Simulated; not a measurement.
# Se2Ga2Cl8, r2SCAN: a self-consistent calculation at fixed positions

Program: an electronic-structure code (development build), plane waves with its own PAW datasets. The cell is a known structure type with other elements put in, at an estimated volume. It was generated, and needn't be a real material.

## Input

Lengths are in Å, energies in eV and positions fractional. Keys for the starting density, mixing and convergence are left out.

```yaml
crystal:
  lattice:
    - [5.600249, 0.0, 0.0]
    - [0.0, 5.600249, 0.0]
    - [0.0, 0.0, 10.555712]
  atoms:
    - { symbol: Se, position: [0.0, 0.0, 0.5] }
    - { symbol: Se, position: [0.0, 0.0, 0.0] }
    - { symbol: Ga, position: [0.0, 0.5, 0.25] }
    - { symbol: Ga, position: [0.5, 0.0, 0.75] }
    - { symbol: Cl, position: [0.2329, 0.26724, 0.37595] }
    - { symbol: Cl, position: [0.26724, 0.7671, 0.62405] }
    - { symbol: Cl, position: [0.7671, 0.73276, 0.37595] }
    - { symbol: Cl, position: [0.73276, 0.2329, 0.62405] }
    - { symbol: Cl, position: [0.2329, 0.73276, 0.12405] }
    - { symbol: Cl, position: [0.26724, 0.2329, 0.87595] }
    - { symbol: Cl, position: [0.7671, 0.26724, 0.12405] }
    - { symbol: Cl, position: [0.73276, 0.7671, 0.87595] }
kpoints:
  mp_grid: { grid: [3, 3, 2], shift: [0.5, 0.5, 0.0] }
magnetization:
  spin_polarized: false
scf:
  occupations: { method: fermi_dirac, width: 0.0287 }
  lower_state_search: "off"
hamiltonian:
  pseudopotentials: { kind: paw }
  xc: r2scan
basis:
  ecutwfc: 500
```

## Result

- Free energy: -27205.7200 eV per cell, -2267.1433 eV per atom (its zero depends on the PAW datasets)
- Energy extrapolated to zero smearing: -27205.7059 eV per cell
- Valence electrons: 114
- k-points at the start of the run: 6
- Spin: not polarised

Electrons near each atom are the smooth valence density's integral over a sphere (radii in Å: Se 1.40, Ga 1.40, Cl 1.28). The spheres may overlap, only waves up to 11 Å⁻¹ are summed, and the values aren't ionic charges.

| Atom | Electrons |
|---|---|
| Se 1 | 15.02 |
| Se 2 | 15.02 |
| Ga 3 | 12.15 |
| Ga 4 | 12.15 |
| Cl 5 | 6.24 |
| Cl 6 | 6.24 |
| Cl 7 | 6.24 |
| Cl 8 | 6.24 |
| Cl 9 | 6.24 |
| Cl 10 | 6.24 |
| Cl 11 | 6.24 |
| Cl 12 | 6.24 |

Long-wave Fourier components of the smooth valence density, as its integral over the cell times exp(-iG·r), in electrons:

| h k l | d, Å | Re | Im |
|---|---|---|---|
| 0 1 0 | 5.600 | 27.8 | 0.00 |
| 1 0 0 | 5.600 | 27.8 | 0.00 |
| 0 0 2 | 5.278 | 5.70 | 0.00 |
| 0 1 1 | 4.947 | 0.00 | 25.0 |
| 0 1 -1 | 4.947 | 0.00 | -25.0 |
| 1 0 1 | 4.947 | 0.00 | -25.0 |
| 1 0 -1 | 4.947 | 0.00 | 25.0 |
| 1 1 0 | 3.960 | 4.33 | 0.00 |
| 1 -1 0 | 3.960 | 4.33 | 0.00 |
| 0 1 2 | 3.841 | 24.6 | 0.00 |
| 0 1 -2 | 3.841 | 24.6 | 0.00 |
| 1 0 2 | 3.841 | 24.6 | 0.00 |
| 1 0 -2 | 3.841 | 24.6 | 0.00 |
| 1 1 2 | 3.167 | 40.8 | -29.5 |

This state isn't known to be the ground state.
